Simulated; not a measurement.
# Ba4Ti2Br2O4, PBE +U: a self-consistent calculation at fixed positions

Program: an electronic-structure code (development build), plane waves with its own PAW datasets. The cell is a known structure type with other elements put in, at an estimated volume. It was generated, and needn't be a real material.

## Input

Lengths are in Å, energies in eV and positions fractional. Keys for the starting density, mixing and convergence are left out.

```yaml
crystal:
  lattice:
    - [8.58701015, 0.0, 0.0]
    - [-2.14675304, 3.7182904, 0.0]
    - [-2.14675304, 1.23943047, 9.83430356]
  atoms:
    - { symbol: Ba, position: [0.37375, 0.2525, 0.2425] }
    - { symbol: Ba, position: [0.87375, 0.2525, 0.2425] }
    - { symbol: Ba, position: [0.12625, 0.7475, 0.7575] }
    - { symbol: Ba, position: [0.62625, 0.7475, 0.7575] }
    - { symbol: Ti, position: [0.25, 0.5, 0.5], spin: 1.0 }
    - { symbol: Ti, position: [0.75, 0.5, 0.5], spin: -1.0 }
    - { symbol: Br, position: [0.0, 0.0, 0.0] }
    - { symbol: Br, position: [0.5, 0.0, 0.0] }
    - { symbol: O, position: [0.2195, 0.561, 0.317] }
    - { symbol: O, position: [0.7195, 0.561, 0.317] }
    - { symbol: O, position: [0.2805, 0.439, 0.683] }
    - { symbol: O, position: [0.7805, 0.439, 0.683] }
kpoints:
  mp_grid: { grid: [3, 5, 2], shift: [0.0, 0.0, 0.5] }
magnetization:
  spin_polarized: true
scf:
  occupations: { method: fermi_dirac }
hamiltonian:
  pseudopotentials: { kind: paw }
  xc: pbe
  hubbard:
    projectors: all-electron-ortho-atomic
    sites:
      - { species: Ti, l: d, u_eff: 5.57 }
      - { species: O, l: p, u_eff: 0.0 }
    v: [{ species: [Ti, O], l: [d, p], v: 1.02, r_cut: 2.16 }]
basis:
  ecutwfc: 420
```

## Result

- Free energy: -36644.2425 eV per cell, -3053.6869 eV per atom (its zero depends on the PAW datasets)
- Energy extrapolated to zero smearing: -36644.2121 eV per cell
- Valence electrons: 102
- k-points at the start of the run: 15
- Spin: collinear
- Total spin moment of the cell: about 0.0 μB

Electrons near each atom are the smooth valence density's integral over a sphere (radii in Å: Ba 1.40, Ti 1.40, Br 1.40, O 0.95). The spheres may overlap, only waves up to 11 Å⁻¹ are summed, and the values aren't ionic charges. The spin moments are the program's own, from other spheres that don't overlap.

| Atom | Electrons | Spin moment, μB |
|---|---|---|
| Ba 1 | 7.42 | 0.00 |
| Ba 2 | 7.42 | 0.00 |
| Ba 3 | 7.42 | 0.00 |
| Ba 4 | 7.42 | 0.00 |
| Ti 5 | 11.59 | 0.62 |
| Ti 6 | 11.59 | -0.62 |
| Br 7 | 6.12 | 0.00 |
| Br 8 | 6.12 | 0.00 |
| O 9 | 5.75 | -0.03 |
| O 10 | 5.75 | 0.03 |
| O 11 | 5.75 | -0.03 |
| O 12 | 5.75 | 0.03 |

Long-wave Fourier components of the smooth valence density, as its integral over the cell times exp(-iG·r), in electrons:

| h k l | d, Å | Re | Im |
|---|---|---|---|
| 0 0 1 | 9.834 | -17.8 | 0.00 |
| 0 0 2 | 4.917 | -10.4 | 0.00 |
| 2 -1 -1 | 3.689 | -27.9 | 0.00 |
| 0 1 0 | 3.689 | -27.9 | 0.00 |
| 2 0 0 | 3.689 | -27.9 | 0.00 |
| 2 -1 0 | 3.606 | 20.0 | 0.00 |
| 0 1 1 | 3.606 | 20.1 | 0.00 |
| 2 0 -1 | 3.606 | 20.0 | 0.00 |
| 2 -1 -2 | 3.320 | 39.4 | 0.00 |
| 0 1 -1 | 3.320 | 39.4 | 0.00 |
| 2 0 1 | 3.320 | 39.4 | 0.00 |
| 0 0 3 | 3.278 | 7.17 | 0.00 |
| 0 1 2 | 3.146 | -3.28 | 0.00 |
| 2 -1 1 | 3.146 | -3.25 | 0.00 |

This state isn't known to be the ground state.
